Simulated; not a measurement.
# F11LaZr2Ag, PBEsol: a self-consistent calculation at fixed positions

Program: an electronic-structure code (development build), plane waves with its own PAW datasets. The cell is a known structure type with other elements put in, at an estimated volume. It was generated, and needn't be a real material.

## Input

Lengths are in Å, energies in eV and positions fractional. Keys for the starting density, mixing and convergence are left out.

```yaml
crystal:
  lattice:
    - [7.874396, 0.0, 0.0]
    - [-0.662623, 5.709416, 0.0]
    - [-2.162973, -1.899767, 5.128027]
  atoms:
    - { symbol: F, position: [0.3462, 0.7313, 0.6012] }
    - { symbol: F, position: [0.6538, 0.2687, 0.3988] }
    - { symbol: F, position: [0.0108, 0.3366, 0.3448] }
    - { symbol: F, position: [0.9892, 0.6634, 0.6552] }
    - { symbol: La, position: [0.0, 0.0, 0.0] }
    - { symbol: F, position: [0.5, 0.5, 0.0] }
    - { symbol: F, position: [0.3136, 0.222, 0.519] }
    - { symbol: F, position: [0.6864, 0.778, 0.481] }
    - { symbol: Zr, position: [0.2311, 0.5042, 0.7359] }
    - { symbol: Zr, position: [0.7689, 0.4958, 0.2641] }
    - { symbol: F, position: [0.1106, 0.2627, 0.8416] }
    - { symbol: F, position: [0.8894, 0.7373, 0.1584] }
    - { symbol: F, position: [0.7144, 0.204, 0.9431] }
    - { symbol: F, position: [0.2856, 0.796, 0.0569] }
    - { symbol: Ag, position: [0.5, 0.0, 0.5] }
kpoints:
  mp_grid: { grid: [3, 4, 4], shift: [0.5, 0.0, 0.0] }
magnetization:
  spin_polarized: false
scf:
  occupations: { method: fermi_dirac }
  lower_state_search: "off"
hamiltonian:
  pseudopotentials: { kind: paw }
  xc: pbesol
basis:
  ecutwfc: 420
```

## Result

- Free energy: -30762.7852 eV per cell, -2050.8523 eV per atom (its zero depends on the PAW datasets)
- Energy extrapolated to zero smearing: -30762.6632 eV per cell
- Valence electrons: 131
- k-points at the start of the run: 26
- Spin: not polarised

Electrons near each atom are the smooth valence density's integral over a sphere (radii in Å: F 0.96, La 1.40, Zr 1.40, Ag 1.40). The spheres may overlap, only waves up to 11 Å⁻¹ are summed, and the values aren't ionic charges.

| Atom | Electrons |
|---|---|
| F 1 | 6.73 |
| F 2 | 6.73 |
| F 3 | 6.78 |
| F 4 | 6.78 |
| La 5 | 8.28 |
| F 6 | 6.73 |
| F 7 | 6.74 |
| F 8 | 6.74 |
| Zr 9 | 10.56 |
| Zr 10 | 10.56 |
| F 11 | 6.79 |
| F 12 | 6.79 |
| F 13 | 6.73 |
| F 14 | 6.73 |
| Ag 15 | 18.24 |

Long-wave Fourier components of the smooth valence density, as its integral over the cell times exp(-iG·r), in electrons:

| h k l | d, Å | Re | Im |
|---|---|---|---|
| 1 0 0 | 7.101 | -5.49 | 0.00 |
| 1 0 -1 | 5.358 | -3.76 | 0.00 |
| 0 1 0 | 5.354 | -3.90 | 0.00 |
| 0 0 1 | 5.128 | -15.6 | 0.00 |
| 1 -1 0 | 4.886 | -15.3 | 0.00 |
| 0 1 -1 | 4.583 | -7.80 | 0.00 |
| 1 1 -1 | 4.180 | 55.7 | 0.00 |
| 1 1 0 | 3.848 | -10.1 | 0.00 |
| 2 0 -1 | 3.745 | -11.5 | 0.00 |
| 1 -1 1 | 3.589 | 1.20 | 0.00 |
| 2 0 0 | 3.551 | 2.49 | 0.00 |
| 1 0 1 | 3.516 | 41.2 | 0.00 |
| 1 -1 -1 | 3.488 | 35.0 | 0.00 |
| 2 -1 0 | 3.360 | 35.5 | 0.00 |

This state isn't known to be the ground state.
